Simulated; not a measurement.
# Ni2As2, PBE +U: a self-consistent calculation at fixed positions

Program: an electronic-structure code (development build), plane waves with its own PAW datasets. The cell is a known structure type with other elements put in, at an estimated volume. It was generated, and needn't be a real material.

## Input

Lengths are in Å, energies in eV and positions fractional. Keys for the starting density, mixing and convergence are left out.

```yaml
crystal:
  lattice:
    - [5.05685351, 2.52842676, 2.52842676]
    - [2.52842676, 5.05685351, 2.52842676]
    - [2.52842676, 2.52842676, 5.05685351]
  atoms:
    - { symbol: Ni, position: [0.0, 0.0, 0.0], spin: 3.0 }
    - { symbol: Ni, position: [0.5, 0.5, 0.5], spin: 3.0 }
    - { symbol: As, position: [0.25, 0.25, 0.25] }
    - { symbol: As, position: [0.75, 0.75, 0.75] }
kpoints:
  mp_grid: { grid: [6, 6, 6], shift: [0.0, 0.0, 0.0] }
magnetization:
  spin_polarized: true
scf:
  occupations: { method: gaussian, width: 0.0267 }
hamiltonian:
  pseudopotentials: { kind: paw }
  xc: pbe
  hubbard:
    projectors: all-electron-ortho-atomic
    sites: [{ species: Ni, l: d, u_eff: 3.6 }]
basis:
  ecutwfc: 420
```

## Result

- Free energy: -21388.3897 eV per cell, -5347.0974 eV per atom (its zero depends on the PAW datasets)
- Energy extrapolated to zero smearing: -21388.3894 eV per cell
- Valence electrons: 66
- k-points at the start of the run: 32
- Spin: collinear
- Total spin moment of the cell: about 0.1 μB

Electrons near each atom are the smooth valence density's integral over a sphere (radii in Å: Ni 1.38, As 1.40). The spheres may overlap, only waves up to 11 Å⁻¹ are summed, and the values aren't ionic charges. The spin moments are the program's own, from other spheres that don't overlap.

| Atom | Electrons | Spin moment, μB |
|---|---|---|
| Ni 1 | 17.65 | 0.09 |
| Ni 2 | 17.65 | 0.09 |
| As 3 | 14.00 | -0.01 |
| As 4 | 14.00 | -0.01 |

Long-wave Fourier components of the smooth valence density, as the integral over the cell of the density times exp(-iG·r), in electrons:

| h k l | d, Å | Re | Im |
|---|---|---|---|
| 2 2 2 | 2.920 | 7.31 | 0.00 |
| 0 1 1 | 2.920 | 7.31 | 0.00 |
| 1 0 1 | 2.920 | 7.31 | 0.00 |
| 1 1 0 | 2.920 | 7.31 | 0.00 |
| 1 2 1 | 2.528 | 42.5 | 0.00 |
| 2 1 1 | 2.528 | 42.5 | 0.00 |
| 1 1 2 | 2.528 | 42.5 | 0.00 |
| 2 3 3 | 1.788 | 31.7 | 0.00 |
| 3 2 3 | 1.788 | 31.7 | 0.00 |
| 3 3 2 | 1.788 | 31.7 | 0.00 |
| 0 1 -1 | 1.788 | 31.7 | 0.00 |
| 1 0 -1 | 1.788 | 31.7 | 0.00 |
| 1 -1 0 | 1.788 | 31.7 | 0.00 |
| 3 4 3 | 1.525 | 5.63 | 0.00 |

This state isn't known to be the ground state.
